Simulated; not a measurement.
# O8Ni2Mn4, PBE +U: a self-consistent calculation at fixed positions

Program: an electronic-structure code (development build), plane waves with its own PAW datasets. The cell matches entry 1530384 of the Crystallography Open Database, at 0.963 times its volume per atom.

## Input

Lengths are in Å, energies in eV and positions fractional. Keys for the starting density, mixing and convergence are left out.

```yaml
crystal:
  lattice:
    - [0.0, 4.1724077, 4.1724077]
    - [4.1724077, 0.0, 4.1724077]
    - [4.1724077, 4.1724077, 0.0]
  atoms:
    - { symbol: O, position: [0.385, 0.385, 0.385] }
    - { symbol: O, position: [0.405, 0.865, 0.865] }
    - { symbol: O, position: [0.385, 0.385, 0.845] }
    - { symbol: O, position: [0.865, 0.405, 0.865] }
    - { symbol: O, position: [0.845, 0.385, 0.385] }
    - { symbol: O, position: [0.865, 0.865, 0.865] }
    - { symbol: O, position: [0.385, 0.845, 0.385] }
    - { symbol: O, position: [0.865, 0.865, 0.405] }
    - { symbol: Ni, position: [0.0, 0.0, 0.0] }
    - { symbol: Ni, position: [0.25, 0.25, 0.25] }
    - { symbol: Mn, position: [0.625, 0.625, 0.625] }
    - { symbol: Mn, position: [0.125, 0.625, 0.625] }
    - { symbol: Mn, position: [0.625, 0.625, 0.125] }
    - { symbol: Mn, position: [0.625, 0.125, 0.625] }
kpoints:
  mp_grid: { grid: [4, 4, 4], shift: [0.0, 0.0, 0.0] }
magnetization:
  spin_polarized: true
scf:
  occupations: { method: fermi_dirac }
hamiltonian:
  pseudopotentials: { kind: paw }
  xc: pbe
  hubbard:
    projectors: all-electron-ortho-atomic
    sites: [{ species: Ni, l: d, u_eff: 3.92 }]
basis:
  ecutwfc: 420
```

## Result

- Free energy: -31810.8764 eV per cell, -2272.2055 eV per atom (its zero depends on the PAW datasets)
- Energy extrapolated to zero smearing: -31810.7342 eV per cell
- Valence electrons: 144
- k-points at the start of the run: 36 (the crystal's symmetry wasn't imposed)
- Spin: collinear
- Total spin moment of the cell: about 11.0 μB

Electrons near each atom are the smooth valence density's integral over a sphere (radii in Å: O 0.95, Ni 1.38, Mn 1.40). The spheres may overlap, only waves up to 11 Å⁻¹ are summed, and the values aren't ionic charges. The spin moments are the program's own, from other spheres that don't overlap.

| Atom | Electrons | Spin moment, μB |
|---|---|---|
| O 1 | 5.71 | -0.01 |
| O 2 | 5.71 | -0.01 |
| O 3 | 5.71 | -0.01 |
| O 4 | 5.71 | 0.01 |
| O 5 | 5.71 | -0.01 |
| O 6 | 5.71 | -0.01 |
| O 7 | 5.71 | 0.01 |
| O 8 | 5.71 | -0.01 |
| Ni 9 | 17.78 | -1.40 |
| Ni 10 | 17.78 | -1.40 |
| Mn 11 | 15.02 | 3.01 |
| Mn 12 | 15.02 | 3.02 |
| Mn 13 | 15.02 | 3.01 |
| Mn 14 | 15.02 | 3.15 |

Long-wave Fourier components of the smooth valence density, as its integral over the cell times exp(-iG·r), in electrons:

| h k l | d, Å | Re | Im |
|---|---|---|---|
| 0 1 0 | 4.818 | -4.91 | 4.91 |
| 1 0 0 | 4.818 | -4.87 | 4.87 |
| 1 1 1 | 4.818 | -4.87 | -4.87 |
| 0 0 1 | 4.818 | -4.87 | 4.87 |
| 0 1 1 | 4.172 | 0.00 | 0.04 |
| 1 0 1 | 4.172 | 0.00 | -0.04 |
| 1 1 0 | 4.172 | 0.00 | 0.04 |
| 1 2 1 | 2.950 | 27.2 | 0.00 |
| 1 -1 0 | 2.950 | 27.2 | 0.00 |
| 2 1 1 | 2.950 | 27.3 | 0.00 |
| 0 1 -1 | 2.950 | 27.2 | 0.00 |
| 1 0 -1 | 2.950 | 27.3 | 0.00 |
| 1 1 2 | 2.950 | 27.3 | 0.00 |
| 0 2 1 | 2.516 | 24.6 | 24.6 |

This state isn't known to be the ground state.
